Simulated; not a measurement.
# Ni2Se2, PBE +U: a self-consistent calculation at fixed positions

Program: an electronic-structure code (development build), plane waves with its own PAW datasets. The cell is a known structure type with other elements put in, at an estimated volume. It was generated, and needn't be a real material.

## Input

Lengths are in Å, energies in eV and positions fractional. Keys for the starting density, mixing and convergence are left out.

```yaml
crystal:
  lattice:
    - [5.29537744, 2.64768872, 2.64768872]
    - [2.64768872, 5.29537744, 2.64768872]
    - [2.64768872, 2.64768872, 5.29537744]
  atoms:
    - { symbol: Ni, position: [0.0, 0.0, 0.0], spin: 2.0 }
    - { symbol: Ni, position: [0.5, 0.5, 0.5], spin: -2.0 }
    - { symbol: Se, position: [0.25, 0.25, 0.25] }
    - { symbol: Se, position: [0.75, 0.75, 0.75] }
kpoints:
  mp_grid: { grid: [6, 6, 6], shift: [0.0, 0.0, 0.0] }
magnetization:
  spin_polarized: true
scf:
  occupations: { method: gaussian, width: 0.0268 }
hamiltonian:
  pseudopotentials: { kind: paw }
  xc: pbe
  hubbard:
    projectors: all-electron-ortho-atomic
    sites: [{ species: Ni, l: d, u_eff: 5.25 }]
basis:
  ecutwfc: 420
```

## Result

- Free energy: -22614.5706 eV per cell, -5653.6426 eV per atom (its zero depends on the PAW datasets)
- Energy extrapolated to zero smearing: -22614.5706 eV per cell
- Valence electrons: 68
- k-points at the start of the run: 32
- Spin: collinear
- Total spin moment of the cell: about 0.0 μB

Electrons near each atom are the smooth valence density's integral over a sphere (radii in Å: Ni 1.38, Se 1.40). The spheres may overlap, only waves up to 11 Å⁻¹ are summed, and the values aren't ionic charges. The spin moments are the program's own, from other spheres that don't overlap.

| Atom | Electrons | Spin moment, μB |
|---|---|---|
| Ni 1 | 17.17 | 1.41 |
| Ni 2 | 17.17 | -1.41 |
| Se 3 | 15.10 | 0.00 |
| Se 4 | 15.10 | 0.00 |

Long-wave Fourier components of the smooth valence density, as the integral over the cell of the density times exp(-iG·r), in electrons:

| h k l | d, Å | Re | Im |
|---|---|---|---|
| 0 1 1 | 3.057 | 5.17 | 0.00 |
| 1 0 1 | 3.057 | 5.17 | 0.00 |
| 1 1 0 | 3.057 | 5.17 | 0.00 |
| 2 2 2 | 3.057 | 5.17 | 0.00 |
| 1 1 2 | 2.648 | 45.1 | 0.00 |
| 1 2 1 | 2.648 | 45.1 | 0.00 |
| 2 1 1 | 2.648 | 45.1 | 0.00 |
| 0 1 -1 | 1.872 | 34.3 | 0.00 |
| 2 3 3 | 1.872 | 34.4 | 0.00 |
| 1 0 -1 | 1.872 | 34.3 | 0.00 |
| 1 -1 0 | 1.872 | 34.3 | 0.00 |
| 3 2 3 | 1.872 | 34.4 | 0.00 |
| 3 3 2 | 1.872 | 34.4 | 0.00 |
| 4 3 3 | 1.597 | 4.83 | 0.00 |

This state isn't known to be the ground state.
